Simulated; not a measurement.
# Cu2F4, PBE +U: a self-consistent calculation at fixed positions

Program: an electronic-structure code (development build), plane waves with its own PAW datasets. The cell matches entry 9009094 of the Crystallography Open Database, at 0.997 times its volume per atom.

## Input

Lengths are in Å, energies in eV and positions fractional. Keys for the starting density, mixing and convergence are left out.

```yaml
crystal:
  lattice:
    - [4.58546399, 0.0, 0.0]
    - [0.0, 4.5355134, 0.0]
    - [-0.38523892, 0.0, 3.29427126]
  atoms:
    - { symbol: Cu, position: [0.0, 0.0, 0.0] }
    - { symbol: Cu, position: [0.5, 0.5, 0.5] }
    - { symbol: F, position: [0.3, 0.3, 0.044] }
    - { symbol: F, position: [0.2, 0.8, 0.456] }
    - { symbol: F, position: [0.7, 0.7, 0.956] }
    - { symbol: F, position: [0.8, 0.2, 0.544] }
kpoints:
  mp_grid: { grid: [4, 4, 6], shift: [0.0, 0.0, 0.5] }
magnetization:
  spin_polarized: true
scf:
  occupations: { method: fermi_dirac }
hamiltonian:
  pseudopotentials: { kind: paw }
  xc: pbe
  hubbard:
    projectors: atomic
    sites: [{ species: Cu, l: d, u: 2.07, j: 0.45 }]
basis:
  ecutwfc: 420
```

## Result

- Free energy: -16481.1610 eV per cell, -2746.8602 eV per atom (its zero depends on the PAW datasets)
- Energy extrapolated to zero smearing: -16481.1585 eV per cell
- Valence electrons: 66
- k-points at the start of the run: 48 (the crystal's symmetry wasn't imposed)
- Spin: collinear
- Total spin moment of the cell: about 0.0 μB

Electrons near each atom are the smooth valence density's integral over a sphere (radii in Å: Cu 1.40, F 0.96). The spheres may overlap, only waves up to 11 Å⁻¹ are summed, and the values aren't ionic charges. The spin moments are the program's own, from other spheres that don't overlap.

| Atom | Electrons | Spin moment, μB |
|---|---|---|
| Cu 1 | 18.90 | 0.67 |
| Cu 2 | 18.90 | -0.67 |
| F 3 | 6.72 | 0.00 |
| F 4 | 6.72 | 0.00 |
| F 5 | 6.72 | 0.00 |
| F 6 | 6.72 | 0.00 |

Long-wave Fourier components of the smooth valence density, as its integral over the cell times exp(-iG·r), in electrons:

| h k l | d, Å | Re | Im |
|---|---|---|---|
| 1 1 0 | 3.214 | 31.7 | 0.00 |
| 1 -1 0 | 3.214 | 31.7 | 0.00 |
| 1 0 -1 | 2.830 | 27.2 | 0.00 |
| 0 1 1 | 2.665 | 21.2 | 0.00 |
| 0 1 -1 | 2.665 | 21.2 | 0.00 |
| 1 0 1 | 2.533 | 15.6 | 0.00 |
| 1 1 -1 | 2.401 | -17.9 | 0.00 |
| 1 -1 -1 | 2.401 | 17.9 | 0.00 |
| 2 0 0 | 2.277 | 10.4 | 0.00 |
| 0 2 0 | 2.268 | 10.4 | 0.00 |
| 1 1 1 | 2.212 | -13.9 | 0.00 |
| 1 -1 1 | 2.212 | 13.9 | 0.00 |
| 2 1 0 | 2.035 | 9.15 | 0.00 |
| 2 -1 0 | 2.035 | -9.15 | 0.00 |

This state isn't known to be the ground state.
